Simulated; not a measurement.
# Ir4P2, r2SCAN0: a self-consistent calculation at fixed positions

Program: an electronic-structure code (development build), plane waves with its own PAW datasets. The cell is strained, with displaced atoms. It was generated, and needn't be a real material.

## Input

Lengths are in Å, energies in eV and positions fractional. Keys for the starting density, mixing and convergence are left out.

```yaml
crystal:
  lattice:
    - [-2.84034, 0.001867, 2.83554]
    - [2.811875, 0.008069, 2.807075]
    - [0.006201, 5.64625, 0.009936]
  atoms:
    - { symbol: Ir, position: [0.055246, 0.527003, 0.275119], spin: 1.0 }
    - { symbol: Ir, position: [0.502465, 0.020844, 0.722038], spin: -1.0 }
    - { symbol: Ir, position: [0.026126, 0.542394, 0.738542], spin: 1.0 }
    - { symbol: Ir, position: [0.498163, 0.938281, 0.288224], spin: -1.0 }
    - { symbol: P, position: [0.983491, 0.964129, 0.005312] }
    - { symbol: P, position: [0.422591, 0.492243, 0.480971] }
kpoints:
  mp_grid: { grid: [3, 3, 2], shift: [0, 0, 0] }
magnetization:
  spin_polarized: true
scf:
  occupations: { method: fermi_dirac, width: 0.0162 }
hamiltonian:
  pseudopotentials: { kind: paw }
  xc: r2scan0
basis:
  ecutwfc: 500
```

## Result

The hybrid ran on the mesh above. Its free energy and density were then corrected to a 5×5×3 mesh, by adding the change that an r2SCAN run showed between the two meshes.

- Free energy: -49295.5997 eV per cell, -8215.9333 eV per atom (its zero depends on the PAW datasets)
- Valence electrons: 78
- k-points at the start of the run: 10
- Spin: collinear
- Total spin moment of the cell: about -0.1 μB

Electrons near each atom are the smooth valence density's integral over a sphere (radii in Å: Ir 1.40, P 1.39). The spheres may overlap, only waves up to 11 Å⁻¹ are summed, and the values aren't ionic charges. The spin moments are the program's own, from other spheres that don't overlap.

| Atom | Electrons | Spin moment, μB |
|---|---|---|
| Ir 1 | 16.83 | -0.02 |
| Ir 2 | 16.26 | -0.01 |
| Ir 3 | 16.38 | -0.01 |
| Ir 4 | 16.59 | -0.03 |
| P 5 | 5.15 | -0.01 |
| P 6 | 7.33 | 0.00 |

Long-wave Fourier components of the smooth valence density, as its integral over the cell times exp(-iG·r), in electrons:

| h k l | d, Å | Re | Im |
|---|---|---|---|
| 0 0 1 | 5.646 | -9.32 | -0.17 |
| 1 0 0 | 4.013 | -0.64 | -7.34 |
| 0 1 0 | 3.973 | -0.54 | 8.97 |
| 1 0 1 | 3.273 | 3.53 | 2.49 |
| 1 0 -1 | 3.270 | 8.14 | 1.26 |
| 0 1 1 | 3.256 | 6.46 | 0.45 |
| 0 1 -1 | 3.243 | -2.26 | -1.86 |
| 1 -1 0 | 2.826 | -33.7 | 3.67 |
| 0 0 2 | 2.823 | -32.3 | 3.00 |
| 1 1 0 | 2.821 | -31.8 | 7.70 |
| 1 -1 -1 | 2.529 | -1.06 | -0.47 |
| 1 1 1 | 2.527 | 1.40 | -1.74 |
| 1 -1 1 | 2.525 | 11.5 | -2.33 |
| 1 1 -1 | 2.520 | 8.61 | 0.62 |

This state isn't known to be the ground state.
